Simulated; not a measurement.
# B16P15, PBE: a self-consistent calculation at fixed positions

Program: an electronic-structure code (development build), plane waves with its own PAW datasets. The cell is a crystal's, with a point defect. It was generated, and needn't be a real material.

## Input

Lengths are in Å, energies in eV and positions fractional. Keys for the starting density, mixing and convergence are left out.

```yaml
crystal:
  lattice:
    - [-4.51448911, 4.51448911, 4.51448911]
    - [4.51448911, -4.51448911, 4.51448911]
    - [4.51448911, 4.51448911, -4.51448911]
  atoms:
    - { symbol: B, position: [0.0, 0.0, 0.007089894], spin: 0.25 }
    - { symbol: B, position: [0.0, 0.257089894, 0.75], spin: 0.25 }
    - { symbol: B, position: [0.0, 0.5, 0.5] }
    - { symbol: B, position: [0.0, 0.75, 0.25] }
    - { symbol: B, position: [0.257089894, 0.0, 0.75], spin: 0.25 }
    - { symbol: B, position: [0.25, 0.25, 0.5] }
    - { symbol: B, position: [0.25, 0.5, 0.25] }
    - { symbol: B, position: [0.25, 0.75, 0.0] }
    - { symbol: B, position: [0.5, 0.0, 0.5] }
    - { symbol: B, position: [0.5, 0.25, 0.25] }
    - { symbol: B, position: [0.5, 0.5, 0.0] }
    - { symbol: B, position: [0.5, 0.75, 0.75] }
    - { symbol: B, position: [0.75, 0.0, 0.25] }
    - { symbol: B, position: [0.75, 0.25, 0.0] }
    - { symbol: B, position: [0.75, 0.5, 0.75] }
    - { symbol: B, position: [0.742910106, 0.742910106, 0.492910106], spin: 0.25 }
    - { symbol: P, position: [0.25, 0.25, 0.25] }
    - { symbol: P, position: [0.25, 0.5, 0.0] }
    - { symbol: P, position: [0.25, 0.75, 0.75] }
    - { symbol: P, position: [0.25, 0.0, 0.5] }
    - { symbol: P, position: [0.5, 0.25, 0.0] }
    - { symbol: P, position: [0.5, 0.5, 0.75] }
    - { symbol: P, position: [0.5, 0.75, 0.5] }
    - { symbol: P, position: [0.5, 0.0, 0.25] }
    - { symbol: P, position: [0.75, 0.25, 0.75] }
    - { symbol: P, position: [0.75, 0.5, 0.5] }
    - { symbol: P, position: [0.75, 0.75, 0.25] }
    - { symbol: P, position: [0.75, 0.0, 0.0] }
    - { symbol: P, position: [0.0, 0.25, 0.5] }
    - { symbol: P, position: [0.0, 0.5, 0.25] }
    - { symbol: P, position: [0.0, 0.75, 0.0] }
kpoints:
  mp_grid: { grid: [3, 3, 3], shift: [0.5, 0.5, 0.5] }
magnetization:
  spin_polarized: true
scf:
  occupations: { method: fermi_dirac, width: 0.0726 }
hamiltonian:
  pseudopotentials: { kind: paw }
  xc: pbe
basis:
  ecutwfc: 420
```

## Result

- Free energy: -13837.6043 eV per cell, -446.3743 eV per atom (its zero depends on the PAW datasets)
- Energy extrapolated to zero smearing: -13837.5586 eV per cell
- Valence electrons: 123
- k-points at the start of the run: 4
- Spin: collinear
- Total spin moment of the cell: about 0.2 μB

Electrons near each atom are the smooth valence density's integral over a sphere (radii in Å: B 1.15, P 1.39). The spheres may overlap, only waves up to 11 Å⁻¹ are summed, and the values aren't ionic charges. The spin moments are the program's own, from other spheres that don't overlap.

| Atom | Electrons | Spin moment, μB |
|---|---|---|
| B 1 | 3.02 | 0.02 |
| B 2 | 3.02 | 0.02 |
| B 3 | 3.33 | 0.00 |
| B 4 | 3.33 | 0.00 |
| B 5 | 3.02 | 0.02 |
| B 6 | 3.33 | 0.00 |
| B 7 | 3.33 | 0.00 |
| B 8 | 3.33 | 0.00 |
| B 9 | 3.33 | 0.00 |
| B 10 | 3.33 | 0.00 |
| B 11 | 3.33 | 0.00 |
| B 12 | 3.33 | 0.00 |
| B 13 | 3.33 | 0.00 |
| B 14 | 3.33 | 0.00 |
| B 15 | 3.33 | 0.00 |
| B 16 | 3.02 | 0.02 |
| P 17 | 5.25 | 0.00 |
| P 18 | 5.25 | 0.00 |
| P 19 | 5.25 | 0.00 |
| P 20 | 5.25 | 0.00 |
| P 21 | 5.25 | 0.00 |
| P 22 | 5.24 | 0.00 |
| P 23 | 5.25 | 0.00 |
| P 24 | 5.24 | 0.00 |
| P 25 | 5.25 | 0.00 |
| P 26 | 5.25 | 0.00 |
| P 27 | 5.25 | 0.00 |
| P 28 | 5.25 | 0.00 |
| P 29 | 5.25 | 0.00 |
| P 30 | 5.24 | 0.00 |
| P 31 | 5.25 | 0.00 |

Long-wave Fourier components of the smooth valence density, as its integral over the cell times exp(-iG·r), in electrons:

| h k l | d, Å | Re | Im |
|---|---|---|---|
| 0 0 1 | 6.385 | 0.00 | -4.15 |
| 0 1 0 | 6.385 | -4.15 | 0.00 |
| 0 1 -1 | 6.385 | 0.00 | 4.15 |
| 1 0 0 | 6.385 | -4.15 | 0.00 |
| 1 0 -1 | 6.385 | 0.00 | 4.15 |
| 1 -1 0 | 6.385 | -4.15 | 0.00 |
| 1 1 -1 | 4.514 | 0.00 | 3.50 |
| 1 -1 1 | 4.514 | 0.00 | -3.50 |
| 1 -1 -1 | 4.514 | 0.00 | 3.50 |
| 0 1 1 | 3.686 | 0.07 | -2.65 |
| 0 1 -2 | 3.686 | 2.65 | 0.07 |
| 1 0 1 | 3.686 | 0.07 | -2.65 |
| 1 0 -2 | 3.686 | 2.65 | 0.07 |
| 1 -2 0 | 3.686 | -2.65 | -0.07 |

This state isn't known to be the ground state.
